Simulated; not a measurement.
# Y2P2H4O4, PBE: a self-consistent calculation at fixed positions

Program: an electronic-structure code (development build), plane waves with its own PAW datasets. The cell is a known structure type with other elements put in, then strained and with its atoms displaced. It was generated, and needn't be a real material.

## Input

Lengths are in Å, energies in eV and positions fractional. Keys for the starting density, mixing and convergence are left out.

```yaml
crystal:
  lattice:
    - [0.042746, 5.596923, -0.127958]
    - [5.210185, -2.760809, 0.069339]
    - [2.285613, 0.166217, -6.295018]
  atoms:
    - { symbol: "Y", position: [0.251927, 0.994995, 0.998352] }
    - { symbol: "Y", position: [0.74888, 0.99524, 0.999917] }
    - { symbol: P, position: [0.810716, 0.618673, 0.730821] }
    - { symbol: P, position: [0.194087, 0.383462, 0.263661] }
    - { symbol: H, position: [0.658615, 0.692412, 0.581894] }
    - { symbol: H, position: [0.966533, 0.312678, 0.424154] }
    - { symbol: H, position: [0.340517, 0.311355, 0.421169] }
    - { symbol: H, position: [0.032878, 0.695089, 0.576866] }
    - { symbol: O, position: [0.920322, 0.835979, 0.844363] }
    - { symbol: O, position: [0.090096, 0.168992, 0.148324] }
    - { symbol: O, position: [0.639204, 0.287185, 0.839806] }
    - { symbol: O, position: [0.355931, 0.71836, 0.161143] }
kpoints:
  mp_grid: { grid: [4, 4, 3], shift: [0.0, 0.5, 0.0] }
magnetization:
  spin_polarized: false
scf:
  occupations: { method: fermi_dirac }
  lower_state_search: "off"
hamiltonian:
  pseudopotentials: { kind: paw }
  xc: pbe
basis:
  ecutwfc: 420
```

## Result

- Free energy: -11540.7119 eV per cell, -961.7260 eV per atom (its zero depends on the PAW datasets)
- Energy extrapolated to zero smearing: -11540.6423 eV per cell
- Valence electrons: 60
- k-points at the start of the run: 24
- Spin: not polarised

Electrons near each atom are the smooth valence density's integral over a sphere (radii in Å: Y 1.40, P 1.39, H 0.66, O 0.95). The spheres may overlap, only waves up to 11 Å⁻¹ are summed, and the values aren't ionic charges.

| Atom | Electrons |
|---|---|
| Y 1 | 9.71 |
| Y 2 | 9.62 |
| P 3 | 6.98 |
| P 4 | 6.89 |
| H 5 | 0.73 |
| H 6 | 0.73 |
| H 7 | 0.72 |
| H 8 | 0.78 |
| O 9 | 5.97 |
| O 10 | 5.96 |
| O 11 | 5.91 |
| O 12 | 5.93 |

Long-wave Fourier components of the smooth valence density, as its integral over the cell times exp(-iG·r), in electrons:

| h k l | d, Å | Re | Im |
|---|---|---|---|
| 0 0 1 | 6.292 | 26.4 | 0.23 |
| 0 1 0 | 4.919 | 13.0 | 0.50 |
| 1 -1 0 | 4.866 | 5.57 | -0.39 |
| 1 0 0 | 4.857 | 5.34 | -0.46 |
| 0 1 1 | 4.735 | 14.7 | 0.37 |
| 1 0 1 | 4.303 | -16.2 | -0.17 |
| 1 -1 -1 | 4.111 | -15.6 | -0.28 |
| 1 -1 1 | 3.631 | 16.0 | 0.18 |
| 1 0 -1 | 3.508 | 15.5 | -0.56 |
| 0 1 -1 | 3.360 | 18.0 | -0.04 |
| 0 1 2 | 3.188 | 16.5 | 0.02 |
| 0 0 2 | 3.146 | 2.34 | -0.15 |
| 1 1 1 | 2.951 | -3.91 | 0.14 |
| 1 0 2 | 2.934 | -9.88 | -0.16 |

This state isn't known to be the ground state.
